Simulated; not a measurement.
# Ni6As6, r2SCAN: a self-consistent calculation at fixed positions

Program: an electronic-structure code (development build), plane waves with its own PAW datasets. The cell matches entry 9010003 of the Crystallography Open Database, at 0.974 times its volume per atom.

## Input

Lengths are in Å, energies in eV and positions fractional. Keys for the starting density, mixing and convergence are left out.

```yaml
crystal:
  lattice:
    - [5.381059, 3.106768, 0.0]
    - [5.381059, -3.106768, 0.0]
    - [0.0, 0.0, -4.990099]
  atoms:
    - { symbol: Ni, position: [0.0029, 0.9971, 0.0011] }
    - { symbol: Ni, position: [0.9971, 0.0029, 0.5011] }
    - { symbol: Ni, position: [0.3263, 0.3403, 0.9994] }
    - { symbol: Ni, position: [0.6737, 0.6597, 0.4994] }
    - { symbol: Ni, position: [0.6597, 0.6737, 0.9994] }
    - { symbol: Ni, position: [0.3403, 0.3263, 0.4994] }
    - { symbol: As, position: [0.3333, 0.6667, 0.2581] }
    - { symbol: As, position: [0.6667, 0.3333, 0.7581] }
    - { symbol: As, position: [0.6666, 0.0, 0.2459] }
    - { symbol: As, position: [0.3334, 0.0, 0.7459] }
    - { symbol: As, position: [0.0, 0.3334, 0.2459] }
    - { symbol: As, position: [0.0, 0.6666, 0.7459] }
kpoints:
  mp_grid: { grid: [4, 4, 4], shift: [0.0, 0.0, 0.5] }
magnetization:
  spin_polarized: false
scf:
  occupations: { method: fermi_dirac }
  lower_state_search: "off"
hamiltonian:
  pseudopotentials: { kind: paw }
  xc: r2scan
basis:
  ecutwfc: 500
```

## Result

- Free energy: -64262.8374 eV per cell, -5355.2364 eV per atom (its zero depends on the PAW datasets)
- Energy extrapolated to zero smearing: -64262.7539 eV per cell
- Valence electrons: 198
- k-points at the start of the run: 14
- Spin: not polarised

Electrons near each atom are the smooth valence density's integral over a sphere (radii in Å: Ni 1.38, As 1.40). The spheres may overlap, only waves up to 11 Å⁻¹ are summed, and the values aren't ionic charges.

| Atom | Electrons |
|---|---|
| Ni 1 | 18.15 |
| Ni 2 | 18.15 |
| Ni 3 | 18.16 |
| Ni 4 | 18.16 |
| Ni 5 | 18.16 |
| Ni 6 | 18.16 |
| As 7 | 14.34 |
| As 8 | 14.34 |
| As 9 | 14.34 |
| As 10 | 14.34 |
| As 11 | 14.34 |
| As 12 | 14.34 |

Long-wave Fourier components of the smooth valence density, as the integral over the cell of the density times exp(-iG·r), in electrons:

| h k l | d, Å | Re | Im |
|---|---|---|---|
| 0 1 0 | 5.381 | 0.03 | 0.00 |
| 1 0 0 | 5.381 | 0.03 | 0.00 |
| 1 1 0 | 5.381 | -0.04 | 0.00 |
| 0 1 1 | 3.659 | -0.01 | 0.35 |
| 0 1 -1 | 3.659 | 0.01 | 0.35 |
| 1 0 1 | 3.659 | 0.01 | -0.35 |
| 1 0 -1 | 3.659 | -0.01 | -0.35 |
| 1 -1 0 | 3.107 | 52.2 | 0.00 |
| 1 2 0 | 3.107 | 52.4 | 0.00 |
| 2 1 0 | 3.107 | 52.4 | 0.00 |
| 0 2 0 | 2.691 | 0.07 | 0.00 |
| 2 0 0 | 2.691 | 0.07 | 0.00 |
| 2 2 0 | 2.691 | 0.07 | 0.00 |
| 1 -1 1 | 2.637 | 47.5 | 3.59 |

This state isn't known to be the ground state. Spin polarisation was switched off, and a magnetic state may lie much lower.
